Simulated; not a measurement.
# O4Sr2Rh, PBEsol: a self-consistent calculation at fixed positions

Program: an electronic-structure code (development build), plane waves with its own PAW datasets. The cell is a known structure type with other elements put in, at an estimated volume. It was generated, and needn't be a real material.

## Input

Lengths are in Å, energies in eV and positions fractional. Keys for the starting density, mixing and convergence are left out.

```yaml
crystal:
  lattice:
    - [0.0, 3.887678, 0.0]
    - [3.887678, 0.0, 0.0]
    - [1.943839, 1.943839, -6.375254]
  atoms:
    - { symbol: O, position: [0.0, 0.5, 0.0] }
    - { symbol: O, position: [0.5, 0.0, 0.0] }
    - { symbol: Sr, position: [0.3538, 0.3538, 0.2924] }
    - { symbol: Sr, position: [0.6462, 0.6462, 0.7076] }
    - { symbol: Rh, position: [0.0, 0.0, 0.0] }
    - { symbol: O, position: [0.1625, 0.1625, 0.675] }
    - { symbol: O, position: [0.8375, 0.8375, 0.325] }
kpoints:
  mp_grid: { grid: [5, 5, 3], shift: [0.5, 0.5, 0.0] }
magnetization:
  spin_polarized: false
scf:
  occupations: { method: fermi_dirac }
  lower_state_search: "off"
hamiltonian:
  pseudopotentials: { kind: paw }
  xc: pbesol
basis:
  ecutwfc: 420
```

## Result

- Free energy: -15570.7521 eV per cell, -2224.3932 eV per atom (its zero depends on the PAW datasets)
- Energy extrapolated to zero smearing: -15570.6942 eV per cell
- Valence electrons: 61
- k-points at the start of the run: 24
- Spin: not polarised

Electrons near each atom are the smooth valence density's integral over a sphere (radii in Å: O 0.95, Sr 1.40, Rh 1.40). The spheres may overlap, only waves up to 11 Å⁻¹ are summed, and the values aren't ionic charges.

| Atom | Electrons |
|---|---|
| O 1 | 5.72 |
| O 2 | 5.72 |
| Sr 3 | 8.09 |
| Sr 4 | 8.09 |
| Rh 5 | 16.96 |
| O 6 | 5.59 |
| O 7 | 5.59 |

Long-wave Fourier components of the smooth valence density, as its integral over the cell times exp(-iG·r), in electrons:

| h k l | d, Å | Re | Im |
|---|---|---|---|
| 0 0 1 | 6.375 | 16.9 | 0.00 |
| 0 1 0 | 3.719 | 10.4 | 0.00 |
| 0 1 1 | 3.719 | 10.4 | 0.00 |
| 1 0 0 | 3.719 | 10.4 | 0.00 |
| 1 0 1 | 3.719 | 10.4 | 0.00 |
| 0 0 2 | 3.188 | 6.04 | 0.00 |
| 0 1 2 | 2.869 | 9.47 | 0.00 |
| 0 1 -1 | 2.869 | 9.47 | 0.00 |
| 1 0 2 | 2.869 | 9.47 | 0.00 |
| 1 0 -1 | 2.869 | 9.47 | 0.00 |
| 1 1 1 | 2.749 | 18.1 | 0.00 |
| 1 -1 0 | 2.749 | 18.1 | 0.00 |
| 1 1 0 | 2.524 | -4.43 | 0.00 |
| 1 1 2 | 2.524 | -4.43 | 0.00 |

This state isn't known to be the ground state.
